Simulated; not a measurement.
# Cu2Sc2O4, r2SCAN +U: a self-consistent calculation at fixed positions

Program: an electronic-structure code (development build), plane waves with its own PAW datasets. The cell matches entry 4000166 of the Crystallography Open Database, at 1.008 times its volume per atom.

## Input

Lengths are in Å, energies in eV and positions fractional. Keys for the starting density, mixing and convergence are left out.

```yaml
crystal:
  lattice:
    - [3.24393654, 0.0, 0.0]
    - [-1.62196827, 2.80933306, 0.0]
    - [0.0, 0.0, 11.45207748]
  atoms:
    - { symbol: Cu, position: [0.3333, 0.6667, 0.25] }
    - { symbol: Cu, position: [0.6666, 0.3333, 0.75] }
    - { symbol: Sc, position: [0.0, 0.0, 0.0] }
    - { symbol: Sc, position: [0.0, 0.0, 0.5] }
    - { symbol: O, position: [0.3333, 0.6667, 0.08984] }
    - { symbol: O, position: [0.6666, 0.3333, 0.58984] }
    - { symbol: O, position: [0.3333, 0.6667, 0.41016] }
    - { symbol: O, position: [0.6667, 0.3334, 0.91016] }
kpoints:
  mp_grid: { grid: [6, 6, 2], shift: [0.0, 0.0, 0.5] }
magnetization:
  spin_polarized: false
scf:
  occupations: { method: cold, width: 0.0205 }
hamiltonian:
  pseudopotentials: { kind: paw }
  xc: r2scan
  hubbard:
    projectors: all-electron-ortho-atomic
    sites: [{ species: Cu, l: d, u_eff: 2.52 }]
basis:
  ecutwfc: 500
```

## Result

- Free energy: -19827.6205 eV per cell, -2478.4526 eV per atom (its zero depends on the PAW datasets)
- Energy extrapolated to zero smearing: -19827.6205 eV per cell
- Valence electrons: 84
- k-points at the start of the run: 36
- Spin: not polarised

Electrons near each atom are the smooth valence density's integral over a sphere (radii in Å: Cu 1.40, Sc 1.40, O 0.95). The spheres may overlap, only waves up to 11 Å⁻¹ are summed, and the values aren't ionic charges.

| Atom | Electrons |
|---|---|
| Cu 1 | 19.00 |
| Cu 2 | 19.00 |
| Sc 3 | 9.84 |
| Sc 4 | 9.83 |
| O 5 | 5.80 |
| O 6 | 5.80 |
| O 7 | 5.80 |
| O 8 | 5.80 |

Eigenvalues of the Hubbard occupation matrices (for one spin):

- Cu 1 3d: 0.87 0.99 0.99 1.00 1.00
- Cu 2 3d: 0.87 0.99 0.99 1.00 1.00

Long-wave Fourier components of the smooth valence density, as its integral over the cell times exp(-iG·r), in electrons:

| h k l | d, Å | Re | Im |
|---|---|---|---|
| 0 0 2 | 5.726 | -7.25 | 0.00 |
| 0 0 4 | 2.863 | 29.6 | 0.00 |
| 0 1 0 | 2.809 | -11.0 | 0.00 |
| 1 0 0 | 2.809 | -11.0 | -0.01 |
| 1 -1 0 | 2.809 | -11.0 | -0.01 |
| 0 1 1 | 2.728 | 31.9 | 0.00 |
| 0 1 -1 | 2.728 | -31.9 | 0.00 |
| 1 0 1 | 2.728 | -31.9 | -0.01 |
| 1 0 -1 | 2.728 | 31.9 | 0.01 |
| 1 -1 1 | 2.728 | 31.9 | 0.01 |
| 1 -1 -1 | 2.728 | -31.9 | -0.01 |
| 0 1 2 | 2.522 | 20.6 | 0.00 |
| 0 1 -2 | 2.522 | 20.6 | 0.00 |
| 1 0 2 | 2.522 | 20.6 | 0.01 |

This state isn't known to be the ground state.
